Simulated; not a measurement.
# GeAg2S4Ba, r2SCAN: a self-consistent calculation at fixed positions

Program: an electronic-structure code (development build), plane waves with its own PAW datasets. The cell is a known structure type with other elements put in, at an estimated volume, with no exact symmetry. It was generated, and needn't be a real material.

## Input

Lengths are in Å, energies in eV and positions fractional. Keys for the starting density, mixing and convergence are left out.

```yaml
crystal:
  lattice:
    - [-3.54500068, 3.31821208, 3.88356315]
    - [3.44275688, -3.42372484, 3.88634764]
    - [3.4869647, 3.36568886, -3.97342719]
  atoms:
    - { symbol: Ge, position: [0.474807, 0.51686, 0.000865] }
    - { symbol: Ag, position: [0.73491, 0.256753, 0.536849] }
    - { symbol: Ag, position: [0.257685, 0.719689, 0.490372] }
    - { symbol: S, position: [0.520086, 0.519779, 0.343071] }
    - { symbol: S, position: [0.508789, 0.883245, 0.036856] }
    - { symbol: S, position: [0.170701, 0.175244, 0.661631] }
    - { symbol: S, position: [0.852746, 0.456996, 0.003818] }
    - { symbol: Ba, position: [0.022264, 0.013876, 0.029751] }
kpoints:
  mp_grid: { grid: [4, 4, 4], shift: [0.0, 0.5, 0.5] }
magnetization:
  spin_polarized: false
scf:
  occupations: { method: fermi_dirac }
  lower_state_search: "off"
hamiltonian:
  pseudopotentials: { kind: paw }
  xc: r2scan
basis:
  ecutwfc: 500
```

## Result

- Free energy: -29104.5982 eV per cell, -3638.0748 eV per atom (its zero depends on the PAW datasets)
- Energy extrapolated to zero smearing: -29104.5982 eV per cell
- Valence electrons: 86
- k-points at the start of the run: 32
- Spin: not polarised

Electrons near each atom are the smooth valence density's integral over a sphere (radii in Å: Ge 1.40, Ag 1.40, S 1.32, Ba 1.40). The spheres may overlap, only waves up to 11 Å⁻¹ are summed, and the values aren't ionic charges.

| Atom | Electrons |
|---|---|
| Ge 1 | 13.85 |
| Ag 2 | 18.09 |
| Ag 3 | 18.02 |
| S 4 | 5.65 |
| S 5 | 5.48 |
| S 6 | 5.63 |
| S 7 | 5.44 |
| Ba 8 | 7.34 |

Long-wave Fourier components of the smooth valence density, as the integral over the cell of the density times exp(-iG·r), in electrons:

| h k l | d, Å | Re | Im |
|---|---|---|---|
| 1 0 -1 | 5.238 | -2.61 | -1.80 |
| 0 1 -1 | 5.135 | -10.7 | 0.37 |
| 0 1 0 | 5.104 | -12.6 | -1.31 |
| 1 0 0 | 4.998 | -11.8 | -2.35 |
| 1 -1 0 | 4.852 | -11.7 | 4.88 |
| 0 0 1 | 4.767 | -9.75 | 0.45 |
| 1 1 -1 | 3.883 | -19.2 | -4.34 |
| 1 -1 -1 | 3.464 | 31.6 | 3.78 |
| 1 -1 1 | 3.341 | 33.0 | -1.29 |
| 1 1 -2 | 3.067 | 36.2 | 0.03 |
| 0 2 -1 | 3.034 | 37.6 | 13.2 |
| 2 0 -1 | 3.029 | 36.6 | 13.9 |
| 1 1 0 | 2.957 | 35.6 | -4.61 |
| 2 -1 -1 | 2.888 | -14.4 | -10.7 |

This state isn't known to be the ground state.
